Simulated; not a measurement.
# O6Ni2B2, revPBE: a self-consistent calculation at fixed positions

Program: an electronic-structure code (development build), plane waves with its own PAW datasets. The cell is a known structure type with other elements put in, at an estimated volume. It was generated, and needn't be a real material.

## Input

Lengths are in Å, energies in eV and positions fractional. Keys for the starting density, mixing and convergence are left out.

```yaml
crystal:
  lattice:
    - [2.26741746, 3.92728181, 0.0]
    - [-2.26741746, 3.92728181, 0.0]
    - [0.0, -2.61818454, 4.83651969]
  atoms:
    - { symbol: O, position: [0.95163, 0.25, 0.75] }
    - { symbol: O, position: [0.54837, 0.95163, 0.75] }
    - { symbol: O, position: [0.25, 0.54837, 0.75] }
    - { symbol: O, position: [0.04837, 0.75, 0.25] }
    - { symbol: O, position: [0.45163, 0.04837, 0.25] }
    - { symbol: O, position: [0.75, 0.45163, 0.25] }
    - { symbol: Ni, position: [0.0, 0.0, 0.0] }
    - { symbol: Ni, position: [0.5, 0.5, 0.5] }
    - { symbol: B, position: [0.25, 0.25, 0.75] }
    - { symbol: B, position: [0.75, 0.75, 0.25] }
kpoints:
  mp_grid: { grid: [5, 5, 4], shift: [0.5, 0.5, 0.0] }
magnetization:
  spin_polarized: false
scf:
  occupations: { method: fermi_dirac }
  lower_state_search: "off"
hamiltonian:
  pseudopotentials: { kind: paw }
  xc: revpbe
basis:
  ecutwfc: 420
```

## Result

- Free energy: -15411.7526 eV per cell, -1541.1753 eV per atom (its zero depends on the PAW datasets)
- Energy extrapolated to zero smearing: -15411.6701 eV per cell
- Valence electrons: 78
- k-points at the start of the run: 33
- Spin: not polarised

Electrons near each atom are the smooth valence density's integral over a sphere (radii in Å: O 0.95, Ni 1.38, B 1.15). The spheres may overlap, only waves up to 11 Å⁻¹ are summed, and the values aren't ionic charges.

| Atom | Electrons |
|---|---|
| O 1 | 5.86 |
| O 2 | 5.86 |
| O 3 | 5.86 |
| O 4 | 5.86 |
| O 5 | 5.86 |
| O 6 | 5.86 |
| Ni 7 | 17.90 |
| Ni 8 | 17.90 |
| B 9 | 5.64 |
| B 10 | 5.64 |

Long-wave Fourier components of the smooth valence density, as its integral over the cell times exp(-iG·r), in electrons:

| h k l | d, Å | Re | Im |
|---|---|---|---|
| 1 0 -1 | 3.454 | 21.7 | 0.00 |
| 0 1 -1 | 3.454 | 21.7 | 0.00 |
| 1 1 0 | 3.454 | 21.7 | 0.00 |
| 0 1 1 | 2.665 | 30.5 | 0.00 |
| 1 0 1 | 2.665 | 30.5 | 0.00 |
| 1 1 -2 | 2.665 | 30.5 | 0.00 |
| 0 0 2 | 2.418 | -0.40 | 0.00 |
| 2 1 -1 | 2.267 | 14.2 | 0.00 |
| 1 2 -1 | 2.267 | 14.2 | 0.00 |
| 1 -1 0 | 2.267 | 14.2 | 0.00 |
| 2 1 0 | 2.053 | 15.6 | 0.00 |
| 1 2 0 | 2.053 | -15.6 | 0.00 |
| 1 -1 1 | 2.053 | -15.6 | 0.00 |
| 1 -1 -1 | 2.053 | 15.6 | 0.00 |

This state isn't known to be the ground state.
